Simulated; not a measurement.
# Co2Sb2Al2F6, a composed functional: a self-consistent calculation at fixed positions

Program: an electronic-structure code (development build), plane waves with its own PAW datasets. The cell is a crystal's, with a point defect. It was generated, and needn't be a real material.

## Input

Lengths are in Å, energies in eV and positions fractional. Keys for the starting density, mixing and convergence are left out.

```yaml
crystal:
  lattice:
    - [5.345395, 0.003595, -0.003135]
    - [-2.669584, 4.625596, 0.102601]
    - [-0.004478, 0.166632, 8.03422]
  atoms:
    - { symbol: Co, position: [0.343097, 0.662486, 0.57113] }
    - { symbol: Co, position: [0.66509, 0.340183, 0.396801] }
    - { symbol: Sb, position: [0.318628, 0.648252, 0.143098] }
    - { symbol: Sb, position: [0.671826, 0.337328, 0.83892] }
    - { symbol: Al, position: [0.012522, 0.01234, 0.205136] }
    - { symbol: Al, position: [0.000218, 0.009559, 0.793169] }
    - { symbol: F, position: [0.142826, 0.845919, 0.282193] }
    - { symbol: F, position: [0.167584, 0.328447, 0.283358] }
    - { symbol: F, position: [0.639345, 0.831068, 0.276832] }
    - { symbol: F, position: [0.825867, 0.157357, 0.705659] }
    - { symbol: F, position: [0.339721, 0.180214, 0.714761] }
    - { symbol: F, position: [0.008364, 0.999341, 0.99311] }
kpoints:
  mp_grid: { grid: [4, 4, 3], shift: [0.0, 0.0, 0.5] }
magnetization:
  spin_polarized: false
scf:
  occupations: { method: fermi_dirac }
  lower_state_search: "off"
hamiltonian:
  pseudopotentials: { kind: paw }
  xc:
    exchange: { pbe: { weight: 1.0, kappa: 1.256, mu: 0.115 } }
    correlation: pbe
total_charge: -2
basis:
  ecutwfc: 420
```

## Result

- Free energy: -28757.2201 eV per cell, -2396.4350 eV per atom (its zero depends on the PAW datasets)
- Energy extrapolated to zero smearing: -28756.9433 eV per cell
- Valence electrons: 114
- k-points at the start of the run: 26
- Spin: not polarised

Electrons near each atom are the smooth valence density's integral over a sphere (radii in Å: Co 1.39, Sb 1.40, Al 1.40, F 0.96). The spheres may overlap, only waves up to 11 Å⁻¹ are summed, and the values aren't ionic charges.

| Atom | Electrons |
|---|---|
| Co 1 | 16.06 |
| Co 2 | 16.10 |
| Sb 3 | 13.91 |
| Sb 4 | 13.67 |
| Al 5 | 6.35 |
| Al 6 | 5.12 |
| F 7 | 6.92 |
| F 8 | 6.95 |
| F 9 | 6.87 |
| F 10 | 6.90 |
| F 11 | 6.91 |
| F 12 | 6.91 |

Long-wave Fourier components of the smooth valence density, as its integral over the cell times exp(-iG·r), in electrons:

| h k l | d, Å | Re | Im |
|---|---|---|---|
| 0 0 1 | 8.029 | -11.0 | -8.26 |
| 1 0 0 | 4.631 | -14.7 | -5.40 |
| 1 -1 0 | 4.625 | -11.6 | 5.21 |
| 0 1 0 | 4.624 | -10.4 | -6.21 |
| 0 1 1 | 4.083 | 27.0 | 4.95 |
| 1 0 1 | 4.047 | 4.47 | -2.32 |
| 1 -1 -1 | 4.047 | 3.70 | 0.11 |
| 0 0 2 | 4.014 | -16.9 | 3.30 |
| 1 0 -1 | 3.977 | 21.4 | 3.15 |
| 1 -1 1 | 3.970 | 16.8 | -4.16 |
| 0 1 -1 | 3.935 | -6.30 | -3.16 |
| 0 1 2 | 3.097 | 21.2 | 8.30 |
| 1 -1 -2 | 3.066 | -34.6 | 0.99 |
| 1 0 2 | 3.064 | -32.1 | -0.60 |

This state isn't known to be the ground state.
